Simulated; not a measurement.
# Ta2N6, revPBE: a self-consistent calculation at fixed positions

Program: an electronic-structure code (development build), plane waves with its own PAW datasets. The system is an isolated atom, molecule or cluster in a periodic box.

## Input

Lengths are in Å, energies in eV and positions fractional. Keys for the starting density, mixing and convergence are left out.

```yaml
crystal:
  lattice:
    - [17.156321, 0.0, 0.0]
    - [0.0, 17.156321, 0.0]
    - [0.0, 0.0, 17.156321]
  atoms:
    - { symbol: Ta, position: [0.5, 0.5, 0.5] }
    - { symbol: "N", position: [0.426691111, 0.54232662, 0.582136973] }
    - { symbol: "N", position: [0.500001466, 0.4153493, 0.582136973] }
    - { symbol: "N", position: [0.573311822, 0.54232662, 0.417863027] }
    - { symbol: Ta, position: [0.5, 0.5, 0.664273946] }
    - { symbol: "N", position: [0.573311822, 0.54232662, 0.582136973] }
    - { symbol: "N", position: [0.500001466, 0.4153493, 0.417863027] }
    - { symbol: "N", position: [0.426691111, 0.54232662, 0.417863027] }
kpoints:
  mp_grid: { grid: [1, 1, 1], shift: [0.0, 0.0, 0.0] }
magnetization:
  spin_polarized: false
scf:
  occupations: { method: fermi_dirac }
  lower_state_search: "off"
hamiltonian:
  pseudopotentials: { kind: paw }
  xc: revpbe
basis:
  ecutwfc: 420
```

## Result

- Free energy: -22177.1990 eV per cell, -2772.1499 eV per atom (its zero depends on the PAW datasets)
- Energy extrapolated to zero smearing: -22177.1646 eV per cell
- Valence electrons: 56
- k-points at the start of the run: 1
- Spin: not polarised

Electrons near each atom are the smooth valence density's integral over a sphere (radii in Å: Ta 1.40, N 1.02). The spheres may overlap, only waves up to 11 Å⁻¹ are summed, and the values aren't ionic charges.

| Atom | Electrons |
|---|---|
| Ta 1 | 12.15 |
| N 2 | 4.69 |
| N 3 | 4.69 |
| N 4 | 4.33 |
| Ta 5 | 11.43 |
| N 6 | 4.69 |
| N 7 | 4.33 |
| N 8 | 4.33 |

Long-wave Fourier components of the smooth valence density, as its integral over the cell times exp(-iG·r), in electrons:

| h k l | d, Å | Re | Im |
|---|---|---|---|
| 0 0 1 | 17.156 | -45.2 | 10.4 |
| 0 1 0 | 17.156 | -52.8 | 0.20 |
| 1 0 0 | 17.156 | -52.8 | 0.00 |
| 0 1 1 | 12.131 | 42.5 | -10.3 |
| 0 1 -1 | 12.131 | 42.5 | 9.95 |
| 1 0 1 | 12.131 | 42.5 | -10.1 |
| 1 0 -1 | 12.131 | 42.5 | 10.1 |
| 1 1 0 | 12.131 | 49.8 | 0.38 |
| 1 -1 0 | 12.131 | 49.8 | -0.38 |
| 1 1 1 | 9.905 | -40.0 | 9.56 |
| 1 1 -1 | 9.905 | -40.0 | -10.2 |
| 1 -1 1 | 9.905 | -40.0 | 10.2 |
| 1 -1 -1 | 9.905 | -40.0 | -9.56 |
| 0 0 2 | 8.578 | 21.1 | -10.4 |

This state isn't known to be the ground state.
